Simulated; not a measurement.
# Gd4Rb2Cu2S8, PBE: a self-consistent calculation at fixed positions

Program: an electronic-structure code (development build), plane waves with its own PAW datasets. The cell is disordered. It was generated, and needn't be a real material.

## Input

Lengths are in Å, energies in eV and positions fractional. Keys for the starting density, mixing and convergence are left out.

```yaml
crystal:
  lattice:
    - [7.686107, 0.210697, -0.000204]
    - [-0.843415, 7.004069, 1.110511]
    - [0.141929, -0.318385, 7.180033]
  atoms:
    - { symbol: Gd, position: [0.774969, 0.548776, 0.872449] }
    - { symbol: Gd, position: [0.414326, 0.509434, 0.596495] }
    - { symbol: Gd, position: [0.817882, 0.428786, 0.423025] }
    - { symbol: Gd, position: [0.974823, 0.001208, 0.025074] }
    - { symbol: Rb, position: [0.10102, 0.842563, 0.49433] }
    - { symbol: Rb, position: [0.351491, 0.760937, 0.038178] }
    - { symbol: Cu, position: [0.492524, 0.128531, 0.473813] }
    - { symbol: Cu, position: [0.50761, 0.398133, 0.188335] }
    - { symbol: S, position: [0.279471, 0.138787, 0.208761] }
    - { symbol: S, position: [0.655584, 0.159417, 0.050271] }
    - { symbol: S, position: [0.385845, 0.133415, 0.801239] }
    - { symbol: S, position: [0.710572, 0.975406, 0.749006] }
    - { symbol: S, position: [0.023664, 0.29807, 0.720566] }
    - { symbol: S, position: [0.168381, 0.376659, 0.980381] }
    - { symbol: S, position: [0.707838, 0.787448, 0.504089] }
    - { symbol: S, position: [0.170536, 0.413954, 0.295267] }
kpoints:
  mp_grid: { grid: [3, 3, 3], shift: [0.5, 0.0, 0.5] }
magnetization:
  spin_polarized: false
scf:
  occupations: { method: fermi_dirac }
  lower_state_search: "off"
hamiltonian:
  pseudopotentials: { kind: paw }
  xc: pbe
basis:
  ecutwfc: 420
```

## Result

- Free energy: -64308.3186 eV per cell, -4019.2699 eV per atom (its zero depends on the PAW datasets)
- Energy extrapolated to zero smearing: -64306.5507 eV per cell
- Valence electrons: 176
- k-points at the start of the run: 14
- Spin: not polarised

Electrons near each atom are the smooth valence density's integral over a sphere (radii in Å: Gd 1.40, Rb 1.40, Cu 1.40, S 1.32). The spheres may overlap, only waves up to 11 Å⁻¹ are summed, and the values aren't ionic charges.

| Atom | Electrons |
|---|---|
| Gd 1 | 15.83 |
| Gd 2 | 15.86 |
| Gd 3 | 15.85 |
| Gd 4 | 15.85 |
| Rb 5 | 7.52 |
| Rb 6 | 7.56 |
| Cu 7 | 18.28 |
| Cu 8 | 18.51 |
| S 9 | 5.42 |
| S 10 | 5.23 |
| S 11 | 5.20 |
| S 12 | 5.19 |
| S 13 | 5.35 |
| S 14 | 5.37 |
| S 15 | 5.31 |
| S 16 | 5.38 |

Long-wave Fourier components of the smooth valence density, as its integral over the cell times exp(-iG·r), in electrons:

| h k l | d, Å | Re | Im |
|---|---|---|---|
| 1 0 0 | 7.654 | -23.6 | 10.2 |
| 0 0 1 | 7.142 | -6.05 | -6.66 |
| 0 1 0 | 7.067 | -20.6 | -29.0 |
| 1 -1 0 | 5.454 | 16.2 | -28.3 |
| 0 1 1 | 5.330 | -6.54 | 7.46 |
| 1 0 1 | 5.298 | 12.2 | 9.76 |
| 1 0 -1 | 5.148 | 28.0 | -8.02 |
| 1 1 0 | 4.965 | 10.4 | 6.75 |
| 0 1 -1 | 4.764 | 24.3 | 3.20 |
| 1 -1 -1 | 4.479 | 33.1 | 10.3 |
| 1 1 1 | 4.276 | 24.9 | -21.8 |
| 1 -1 1 | 4.203 | 6.00 | 9.02 |
| 1 1 -1 | 3.903 | 6.39 | 4.55 |
| 2 0 0 | 3.827 | 18.6 | 18.9 |

This state isn't known to be the ground state.
